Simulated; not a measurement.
# Se8Sr4Ge2, PBE: a self-consistent calculation at fixed positions

Program: an electronic-structure code (development build), plane waves with its own PAW datasets. The cell is a slab in vacuum. It was generated, and needn't be a real material.

## Input

Lengths are in Å, energies in eV and positions fractional. Keys for the starting density, mixing and convergence are left out.

```yaml
crystal:
  lattice:
    - [6.259402, 0.0, 0.0]
    - [-2.094211, -5.934057, 0.0]
    - [0.0, 0.0, 25.64024734]
  atoms:
    - { symbol: Se, position: [0.654946, 0.210701, 0.48484014] }
    - { symbol: Se, position: [0.042142, 0.495983, 0.54577236] }
    - { symbol: Se, position: [0.590032, 0.161299, 0.33432155] }
    - { symbol: Se, position: [0.089184, 0.552939, 0.68870051] }
    - { symbol: Sr, position: [0.6957, 0.340589, 0.6138113] }
    - { symbol: Sr, position: [0.340004, 0.666639, 0.42247248] }
    - { symbol: Se, position: [0.685394, 0.849761, 0.61651194] }
    - { symbol: Se, position: [0.809649, 0.714719, 0.43543001] }
    - { symbol: Ge, position: [0.297666, 0.776937, 0.61368307] }
    - { symbol: Ge, position: [0.724202, 0.286126, 0.41550253] }
    - { symbol: Se, position: [0.228164, 0.095587, 0.61643216] }
    - { symbol: Se, position: [0.126154, 0.269187, 0.4128197] }
    - { symbol: Sr, position: [0.009961, 0.020212, 0.31129949] }
    - { symbol: Sr, position: [0.981631, 0.988389, 0.53086219] }
kpoints:
  mp_grid: { grid: [3, 3, 1], shift: [0.5, 0.0, 0.0] }
magnetization:
  spin_polarized: false
scf:
  occupations: { method: fermi_dirac }
hamiltonian:
  pseudopotentials: { kind: paw }
  xc: pbe
basis:
  ecutwfc: 420
```

## Result

- Free energy: -66527.0022 eV per cell, -4751.9287 eV per atom (its zero depends on the PAW datasets)
- Energy extrapolated to zero smearing: -66526.9146 eV per cell
- Valence electrons: 196
- k-points at the start of the run: 5
- Spin: not polarised

Electrons near each atom are the smooth valence density's integral over a sphere (radii in Å: Se 1.40, Sr 1.40, Ge 1.40). The spheres may overlap, only waves up to 11 Å⁻¹ are summed, and the values aren't ionic charges.

| Atom | Electrons |
|---|---|
| Se 1 | 15.72 |
| Se 2 | 15.09 |
| Se 3 | 15.06 |
| Se 4 | 14.88 |
| Sr 5 | 8.14 |
| Sr 6 | 8.19 |
| Se 7 | 15.11 |
| Se 8 | 15.05 |
| Ge 9 | 13.19 |
| Ge 10 | 13.90 |
| Se 11 | 15.31 |
| Se 12 | 15.25 |
| Sr 13 | 7.95 |
| Sr 14 | 8.17 |

Long-wave Fourier components of the smooth valence density, as its integral over the cell times exp(-iG·r), in electrons:

| h k l | d, Å | Re | Im |
|---|---|---|---|
| 0 0 1 | 25.640 | -149 | 7.62 |
| 0 0 2 | 12.820 | 48.1 | -8.70 |
| 0 0 3 | 8.547 | 30.2 | 0.67 |
| 0 0 4 | 6.410 | -49.0 | 13.3 |
| 0 1 0 | 5.934 | 5.03 | -18.6 |
| 1 0 0 | 5.903 | 20.5 | 11.9 |
| 0 1 1 | 5.781 | -30.3 | 3.84 |
| 0 1 -1 | 5.781 | 26.0 | 26.6 |
| 1 0 1 | 5.752 | 7.33 | -3.90 |
| 1 0 -1 | 5.752 | -36.9 | -24.1 |
| 0 1 2 | 5.385 | 28.2 | -8.50 |
| 0 1 -2 | 5.385 | -38.8 | -7.16 |
| 1 0 2 | 5.362 | -20.5 | 8.93 |
| 1 0 -2 | 5.362 | 33.1 | 25.2 |

This state isn't known to be the ground state.
